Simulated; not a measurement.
# P2Ag4, PBE0: a self-consistent calculation at fixed positions

Program: an electronic-structure code (development build), plane waves with its own PAW datasets. The cell is a known structure type with other elements put in, at an estimated volume. It was generated, and needn't be a real material.

## Input

Lengths are in Å, energies in eV and positions fractional. Keys for the starting density, mixing and convergence are left out.

```yaml
crystal:
  lattice:
    - [6.086668, 0.0, 0.0]
    - [0.0, 6.086668, 0.0]
    - [0.0, 0.0, 3.46915]
  atoms:
    - { symbol: P, position: [0.0, 0.0, 0.0] }
    - { symbol: P, position: [0.5, 0.5, 0.5] }
    - { symbol: Ag, position: [0.3, 0.3, 0.0] }
    - { symbol: Ag, position: [0.2, 0.8, 0.5] }
    - { symbol: Ag, position: [0.7, 0.7, 0.0] }
    - { symbol: Ag, position: [0.8, 0.2, 0.5] }
kpoints:
  mp_grid: { grid: [2, 2, 4], shift: [0, 0, 0] }
magnetization:
  spin_polarized: false
scf:
  occupations: { method: gaussian, width: 0.0184 }
hamiltonian:
  pseudopotentials: { kind: paw }
  xc: pbe0
basis:
  ecutwfc: 420
```

## Result

The hybrid ran on the mesh above. Its free energy and density were then corrected to a 3×3×5 mesh, by adding the change that a PBE run showed between the two meshes.

- Free energy: -31883.3792 eV per cell, -5313.8965 eV per atom (its zero depends on the PAW datasets)
- Valence electrons: 86
- k-points at the start of the run: 9
- Spin: not polarised

Electrons near each atom are the smooth valence density's integral over a sphere (radii in Å: P 1.39, Ag 1.40). The spheres may overlap, only waves up to 11 Å⁻¹ are summed, and the values aren't ionic charges.

| Atom | Electrons |
|---|---|
| P 1 | 4.69 |
| P 2 | 4.69 |
| Ag 3 | 18.12 |
| Ag 4 | 18.12 |
| Ag 5 | 18.12 |
| Ag 6 | 18.12 |

Long-wave Fourier components of the smooth valence density, as its integral over the cell times exp(-iG·r), in electrons:

| h k l | d, Å | Re | Im |
|---|---|---|---|
| 1 1 0 | 4.304 | 12.0 | 0.00 |
| 1 -1 0 | 4.304 | 12.0 | 0.00 |
| 0 2 0 | 3.043 | -37.8 | 0.00 |
| 2 0 0 | 3.043 | -37.8 | 0.00 |
| 0 1 1 | 3.014 | -12.1 | 0.00 |
| 0 1 -1 | 3.014 | -12.1 | 0.00 |
| 1 0 1 | 3.014 | -12.1 | 0.00 |
| 1 0 -1 | 3.014 | -12.1 | 0.00 |
| 1 2 0 | 2.722 | 26.2 | 0.00 |
| 1 -2 0 | 2.722 | -26.2 | 0.00 |
| 2 1 0 | 2.722 | 26.2 | 0.00 |
| 2 -1 0 | 2.722 | -26.2 | 0.00 |
| 1 1 1 | 2.701 | -42.1 | 0.00 |
| 1 1 -1 | 2.701 | -42.1 | 0.00 |

This state isn't known to be the ground state.
